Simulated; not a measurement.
# RbO2Yb, PBE: a self-consistent calculation at fixed positions

Program: an electronic-structure code (development build), plane waves with its own PAW datasets. The cell is strained, with displaced atoms. It was generated, and needn't be a real material.

## Input

Lengths are in Å, energies in eV and positions fractional. Keys for the starting density, mixing and convergence are left out.

```yaml
crystal:
  lattice:
    - [1.691459, 2.983323, 0.039058]
    - [-1.681541, 2.977597, 0.01153]
    - [0.048468, -1.932043, 6.366657]
  atoms:
    - { symbol: Rb, position: [0.025238, 0.004967, 0.020692] }
    - { symbol: O, position: [0.222763, 0.216853, 0.663994] }
    - { symbol: O, position: [0.755124, 0.684541, 0.326617] }
    - { symbol: Yb, position: [0.519011, 0.471136, 0.502673] }
kpoints:
  mp_grid: { grid: [6, 6, 3], shift: [0.5, 0.5, 0.5] }
magnetization:
  spin_polarized: false
scf:
  occupations: { method: fermi_dirac }
  lower_state_search: "off"
hamiltonian:
  pseudopotentials: { kind: paw }
  xc: pbe
basis:
  ecutwfc: 420
```

## Result

- Free energy: -18200.9589 eV per cell, -4550.2397 eV per atom (its zero depends on the PAW datasets)
- Energy extrapolated to zero smearing: -18200.8457 eV per cell
- Valence electrons: 45
- k-points at the start of the run: 54
- Spin: not polarised

Electrons near each atom are the smooth valence density's integral over a sphere (radii in Å: Rb 1.40, O 0.95, Yb 1.40). The spheres may overlap, only waves up to 11 Å⁻¹ are summed, and the values aren't ionic charges.

| Atom | Electrons |
|---|---|
| Rb 1 | 7.55 |
| O 2 | 5.69 |
| O 3 | 5.71 |
| Yb 4 | 22.40 |

Long-wave Fourier components of the smooth valence density, as its integral over the cell times exp(-iG·r), in electrons:

| h k l | d, Å | Re | Im |
|---|---|---|---|
| 0 0 1 | 6.382 | -20.0 | -0.74 |
| 0 0 2 | 3.191 | 16.3 | -2.00 |
| 1 1 -1 | 2.937 | -7.84 | 0.00 |
| 1 0 0 | 2.915 | -11.1 | 1.34 |
| 0 1 0 | 2.895 | -12.6 | -3.28 |
| 1 1 0 | 2.859 | 11.5 | -3.03 |
| 0 1 -1 | 2.807 | 12.3 | 1.48 |
| 1 0 -1 | 2.792 | 11.4 | -2.04 |
| 1 0 1 | 2.530 | 24.2 | -2.23 |
| 1 1 -2 | 2.511 | 21.6 | 2.94 |
| 0 1 1 | 2.494 | 24.2 | 4.32 |
| 1 1 1 | 2.372 | -7.87 | -0.06 |
| 0 1 -2 | 2.334 | -4.33 | -0.68 |
| 1 0 -2 | 2.307 | -5.12 | 1.47 |

This state isn't known to be the ground state.
